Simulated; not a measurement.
# Cl2B6Sm4, PBE: a self-consistent calculation at fixed positions

Program: an electronic-structure code (development build), plane waves with its own PAW datasets. The cell is a known structure type with other elements put in, then strained and with its atoms displaced. It was generated, and needn't be a real material.

## Input

Lengths are in Å, energies in eV and positions fractional. Keys for the starting density, mixing and convergence are left out.

```yaml
crystal:
  lattice:
    - [3.716253, -0.149605, 0.010395]
    - [-1.987689, 3.378095, -0.034386]
    - [0.041119, -0.133319, 15.20386]
  atoms:
    - { symbol: Cl, position: [0.998501, 0.98956, 0.499416] }
    - { symbol: Cl, position: [0.003575, 0.006022, 0.001785] }
    - { symbol: B, position: [0.675757, 0.826931, 0.248746] }
    - { symbol: B, position: [0.827371, 0.657132, 0.75171] }
    - { symbol: B, position: [0.164849, 0.824104, 0.248943] }
    - { symbol: B, position: [0.351248, 0.16724, 0.750829] }
    - { symbol: B, position: [0.18256, 0.336218, 0.25007] }
    - { symbol: B, position: [0.81849, 0.167449, 0.750134] }
    - { symbol: Sm, position: [0.666491, 0.329561, 0.370771] }
    - { symbol: Sm, position: [0.343671, 0.666438, 0.869247] }
    - { symbol: Sm, position: [0.665712, 0.335067, 0.129462] }
    - { symbol: Sm, position: [0.321111, 0.654781, 0.631258] }
kpoints:
  mp_grid: { grid: [6, 6, 2], shift: [0.0, 0.0, 0.5] }
magnetization:
  spin_polarized: false
scf:
  occupations: { method: fermi_dirac }
  lower_state_search: "off"
hamiltonian:
  pseudopotentials: { kind: paw }
  xc: pbe
basis:
  ecutwfc: 420
```

## Result

- Free energy: -36062.6181 eV per cell, -3005.2182 eV per atom (its zero depends on the PAW datasets)
- Energy extrapolated to zero smearing: -36061.3133 eV per cell
- Valence electrons: 96
- k-points at the start of the run: 36
- Spin: not polarised

Electrons near each atom are the smooth valence density's integral over a sphere (radii in Å: Cl 1.28, B 1.15, Sm 1.40). The spheres may overlap, only waves up to 11 Å⁻¹ are summed, and the values aren't ionic charges.

| Atom | Electrons |
|---|---|
| Cl 1 | 6.30 |
| Cl 2 | 6.30 |
| B 3 | 3.09 |
| B 4 | 3.08 |
| B 5 | 3.04 |
| B 6 | 3.12 |
| B 7 | 3.06 |
| B 8 | 3.08 |
| Sm 9 | 13.91 |
| Sm 10 | 13.93 |
| Sm 11 | 13.93 |
| Sm 12 | 13.92 |

Long-wave Fourier components of the smooth valence density, as its integral over the cell times exp(-iG·r), in electrons:

| h k l | d, Å | Re | Im |
|---|---|---|---|
| 0 0 1 | 15.202 | 0.11 | 0.12 |
| 0 0 2 | 7.601 | -7.51 | -0.07 |
| 0 0 3 | 5.067 | -0.19 | -0.87 |
| 0 0 4 | 3.800 | -21.8 | 0.04 |
| 1 -1 0 | 3.347 | -9.27 | -0.16 |
| 0 1 0 | 3.295 | -10.3 | -0.29 |
| 1 -1 1 | 3.277 | -20.7 | 0.15 |
| 1 -1 -1 | 3.260 | 21.9 | 0.57 |
| 0 1 -1 | 3.232 | 20.8 | 0.57 |
| 0 1 1 | 3.209 | -20.3 | -0.54 |
| 1 0 0 | 3.127 | -9.56 | 0.08 |
| 1 -1 2 | 3.078 | 6.74 | -0.01 |
| 1 0 -1 | 3.066 | -20.5 | 0.55 |
| 1 0 1 | 3.060 | 19.0 | 0.02 |

This state isn't known to be the ground state.
